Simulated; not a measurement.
# Ti2Ge2Pr2, a composed functional: a self-consistent calculation at fixed positions

Program: an electronic-structure code (development build), plane waves with its own PAW datasets. The cell is a known structure type with other elements put in, then strained and with its atoms displaced. It was generated, and needn't be a real material.

## Input

Lengths are in Å, energies in eV and positions fractional. Keys for the starting density, mixing and convergence are left out.

```yaml
crystal:
  lattice:
    - [4.228734, 0.005463, -0.011414]
    - [0.005463, 4.293684, -0.09497]
    - [-0.021761, -0.181067, 8.153702]
  atoms:
    - { symbol: Ti, position: [0.704317, 0.272962, 0.999056] }
    - { symbol: Ti, position: [0.241515, 0.768183, 0.039216] }
    - { symbol: Ge, position: [0.243747, 0.282351, 0.212491] }
    - { symbol: Ge, position: [0.747004, 0.774296, 0.810871] }
    - { symbol: Pr, position: [0.219215, 0.237671, 0.662286] }
    - { symbol: Pr, position: [0.810687, 0.68835, 0.359169] }
kpoints:
  mp_grid: { grid: [4, 4, 3], shift: [0.0, 0.5, 0.0] }
magnetization:
  spin_polarized: false
scf:
  occupations: { method: fermi_dirac, width: 0.0473 }
  lower_state_search: "off"
hamiltonian:
  pseudopotentials: { kind: paw }
  xc: { exchange: { rpw86: 0.24, pbe: 0.76 }, correlation: lyp }
basis:
  ecutwfc: 420
```

## Result

- Free energy: -27501.7080 eV per cell, -4583.6180 eV per atom (its zero depends on the PAW datasets)
- Energy extrapolated to zero smearing: -27501.5774 eV per cell
- Valence electrons: 78
- k-points at the start of the run: 24
- Spin: not polarised

Electrons near each atom are the smooth valence density's integral over a sphere (radii in Å: Ti 1.40, Ge 1.40, Pr 1.40). The spheres may overlap, only waves up to 11 Å⁻¹ are summed, and the values aren't ionic charges.

| Atom | Electrons |
|---|---|
| Ti 1 | 10.87 |
| Ti 2 | 10.88 |
| Ge 3 | 13.25 |
| Ge 4 | 13.11 |
| Pr 5 | 10.39 |
| Pr 6 | 10.45 |

Long-wave Fourier components of the smooth valence density, as its integral over the cell times exp(-iG·r), in electrons:

| h k l | d, Å | Re | Im |
|---|---|---|---|
| 0 0 1 | 8.148 | 16.8 | -2.35 |
| 0 1 0 | 4.290 | -3.40 | -0.45 |
| 1 0 0 | 4.229 | 2.77 | -0.79 |
| 0 0 2 | 4.074 | -6.65 | -0.73 |
| 0 1 -1 | 3.868 | 8.06 | -5.42 |
| 1 0 -1 | 3.761 | 7.08 | 2.58 |
| 1 0 1 | 3.745 | -16.0 | -0.77 |
| 0 1 1 | 3.729 | -5.57 | 6.95 |
| 0 1 -2 | 3.022 | 18.2 | 3.21 |
| 1 1 0 | 3.015 | -15.9 | 1.99 |
| 1 -1 0 | 3.008 | 14.9 | -3.49 |
| 1 0 -2 | 2.942 | 21.3 | 3.00 |
| 1 0 2 | 2.926 | -26.8 | 4.16 |
| 0 1 2 | 2.891 | -16.2 | 1.26 |

This state isn't known to be the ground state.
